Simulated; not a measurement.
# Sr7KF16, PBEsol: a self-consistent calculation at fixed positions

Program: an electronic-structure code (development build), plane waves with its own PAW datasets. The cell is a crystal's, with a point defect. It was generated, and needn't be a real material.

## Input

Lengths are in Å, energies in eV and positions fractional. Keys for the starting density, mixing and convergence are left out.

```yaml
crystal:
  lattice:
    - [-5.716719, 0.184399, 0.107534]
    - [-2.727727, -5.986564, 2.906346]
    - [-3.20406, 6.100486, 8.47055]
  atoms:
    - { symbol: Sr, position: [0.048292, 0.984251, 0.991876] }
    - { symbol: Sr, position: [0.466596, 0.511736, 0.512728] }
    - { symbol: K, position: [0.80138, 0.723722, 0.741832] }
    - { symbol: Sr, position: [0.62347, 0.639534, 0.125246] }
    - { symbol: Sr, position: [0.231969, 0.263554, 0.247438] }
    - { symbol: Sr, position: [0.862106, 0.895611, 0.385251] }
    - { symbol: Sr, position: [0.092806, 0.145246, 0.648977] }
    - { symbol: Sr, position: [0.355108, 0.388494, 0.88636] }
    - { symbol: F, position: [0.67431, 0.927788, 0.203309] }
    - { symbol: F, position: [0.191788, 0.446566, 0.671953] }
    - { symbol: F, position: [0.410091, 0.712531, 0.946997] }
    - { symbol: F, position: [0.326516, 0.586359, 0.313452] }
    - { symbol: F, position: [0.936125, 0.204147, 0.453178] }
    - { symbol: F, position: [0.573361, 0.781675, 0.560714] }
    - { symbol: F, position: [0.770561, 0.088905, 0.831728] }
    - { symbol: F, position: [0.111152, 0.259784, 0.061299] }
    - { symbol: F, position: [0.091591, 0.835007, 0.556847] }
    - { symbol: F, position: [0.972116, 0.678189, 0.943032] }
    - { symbol: F, position: [0.55813, 0.333132, 0.065118] }
    - { symbol: F, position: [0.177816, 0.944046, 0.184317] }
    - { symbol: F, position: [0.828072, 0.569885, 0.307578] }
    - { symbol: F, position: [0.430442, 0.167324, 0.434119] }
    - { symbol: F, position: [0.693866, 0.442808, 0.675442] }
    - { symbol: F, position: [0.28351, 0.041057, 0.807153] }
kpoints:
  mp_grid: { grid: [4, 3, 2], shift: [0.0, 0.0, 0.0] }
magnetization:
  spin_polarized: false
scf:
  occupations: { method: fermi_dirac }
  lower_state_search: "off"
hamiltonian:
  pseudopotentials: { kind: paw }
  xc: pbesol
basis:
  ecutwfc: 420
```

## Result

- Free energy: -38809.6467 eV per cell, -1617.0686 eV per atom (its zero depends on the PAW datasets)
- Energy extrapolated to zero smearing: -38809.4642 eV per cell
- Valence electrons: 191
- k-points at the start of the run: 14
- Spin: not polarised

Electrons near each atom are the smooth valence density's integral over a sphere (radii in Å: Sr 1.40, K 1.40, F 0.96). The spheres may overlap, only waves up to 11 Å⁻¹ are summed, and the values aren't ionic charges.

| Atom | Electrons |
|---|---|
| Sr 1 | 8.28 |
| Sr 2 | 8.20 |
| K 3 | 7.97 |
| Sr 4 | 8.09 |
| Sr 5 | 8.07 |
| Sr 6 | 8.06 |
| Sr 7 | 8.12 |
| Sr 8 | 8.08 |
| F 9 | 6.68 |
| F 10 | 6.76 |
| F 11 | 6.72 |
| F 12 | 6.69 |
| F 13 | 6.67 |
| F 14 | 6.65 |
| F 15 | 6.67 |
| F 16 | 6.73 |
| F 17 | 6.68 |
| F 18 | 6.72 |
| F 19 | 6.68 |
| F 20 | 6.70 |
| F 21 | 6.68 |
| F 22 | 6.67 |
| F 23 | 6.67 |
| F 24 | 6.71 |

Long-wave Fourier components of the smooth valence density, as its integral over the cell times exp(-iG·r), in electrons:

| h k l | d, Å | Re | Im |
|---|---|---|---|
| 0 0 1 | 10.158 | -0.20 | -0.15 |
| 0 1 0 | 6.603 | -0.08 | 2.48 |
| 0 1 -1 | 6.052 | 0.54 | 2.04 |
| 1 0 1 | 5.291 | 0.67 | -1.57 |
| 0 1 1 | 5.133 | 4.65 | -2.61 |
| 0 0 2 | 5.079 | 3.48 | -2.76 |
| 1 1 0 | 5.040 | 3.23 | -4.87 |
| 1 1 1 | 5.005 | 0.62 | 4.30 |
| 1 0 0 | 4.969 | 2.98 | -8.23 |
| 1 0 2 | 4.457 | -2.78 | -4.17 |
| 0 1 -2 | 4.426 | 1.04 | -5.24 |
| 1 1 -1 | 4.145 | 0.63 | -3.58 |
| 1 1 2 | 4.087 | 0.03 | 0.72 |
| 1 0 -1 | 3.933 | -0.66 | -9.82 |

This state isn't known to be the ground state.
